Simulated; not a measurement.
# NHo3In, a composed functional: a self-consistent calculation at fixed positions

Program: an electronic-structure code (development build), plane waves with its own PAW datasets. The cell is a known structure type with other elements put in, at an estimated volume. It was generated, and needn't be a real material.

## Input

Lengths are in Å, energies in eV and positions fractional. Keys for the starting density, mixing and convergence are left out.

```yaml
crystal:
  lattice:
    - [4.77503481, 0.0, 0.0]
    - [0.0, 4.77503481, 0.0]
    - [0.0, 0.0, 4.77503481]
  atoms:
    - { symbol: "N", position: [0.5, 0.5, 0.5] }
    - { symbol: Ho, position: [0.5, 0.5, 0.0] }
    - { symbol: Ho, position: [0.0, 0.5, 0.5] }
    - { symbol: Ho, position: [0.5, 0.0, 0.5] }
    - { symbol: In, position: [0.0, 0.0, 0.0] }
kpoints:
  mp_grid: { grid: [4, 4, 4], shift: [0.0, 0.0, 0.0] }
magnetization:
  spin_polarized: false
scf:
  occupations: { method: tetrahedron }
  lower_state_search: "off"
hamiltonian:
  pseudopotentials: { kind: paw }
  xc: { exchange: { rpbe: 0.68, slater: 0.32 }, correlation: pbe }
basis:
  ecutwfc: 420
```

## Result

- Free energy: -39612.8694 eV per cell, -7922.5739 eV per atom (its zero depends on the PAW datasets)
- Valence electrons: 81
- k-points at the start of the run: 10
- Spin: not polarised

Electrons near each atom are the smooth valence density's integral over a sphere (radii in Å: N 1.02, Ho 1.40, In 1.40). The spheres may overlap, only waves up to 11 Å⁻¹ are summed, and the values aren't ionic charges.

| Atom | Electrons |
|---|---|
| N 1 | 4.83 |
| Ho 2 | 19.05 |
| Ho 3 | 19.05 |
| Ho 4 | 19.05 |
| In 5 | 11.54 |

Long-wave Fourier components of the smooth valence density, as its integral over the cell times exp(-iG·r), in electrons:

| h k l | d, Å | Re | Im |
|---|---|---|---|
| 0 0 1 | 4.775 | -11.3 | 0.00 |
| 0 1 0 | 4.775 | -11.3 | 0.00 |
| 1 0 0 | 4.775 | -11.3 | 0.00 |
| 0 1 1 | 3.377 | -2.47 | 0.00 |
| 0 1 -1 | 3.377 | -2.47 | 0.00 |
| 1 0 1 | 3.377 | -2.47 | 0.00 |
| 1 0 -1 | 3.377 | -2.47 | 0.00 |
| 1 1 0 | 3.377 | -2.47 | 0.00 |
| 1 -1 0 | 3.377 | -2.47 | 0.00 |
| 1 1 1 | 2.757 | 42.0 | 0.00 |
| 1 1 -1 | 2.757 | 42.0 | 0.00 |
| 1 -1 1 | 2.757 | 42.0 | 0.00 |
| 1 -1 -1 | 2.757 | 42.0 | 0.00 |
| 0 0 2 | 2.388 | 42.7 | 0.00 |

This state isn't known to be the ground state.
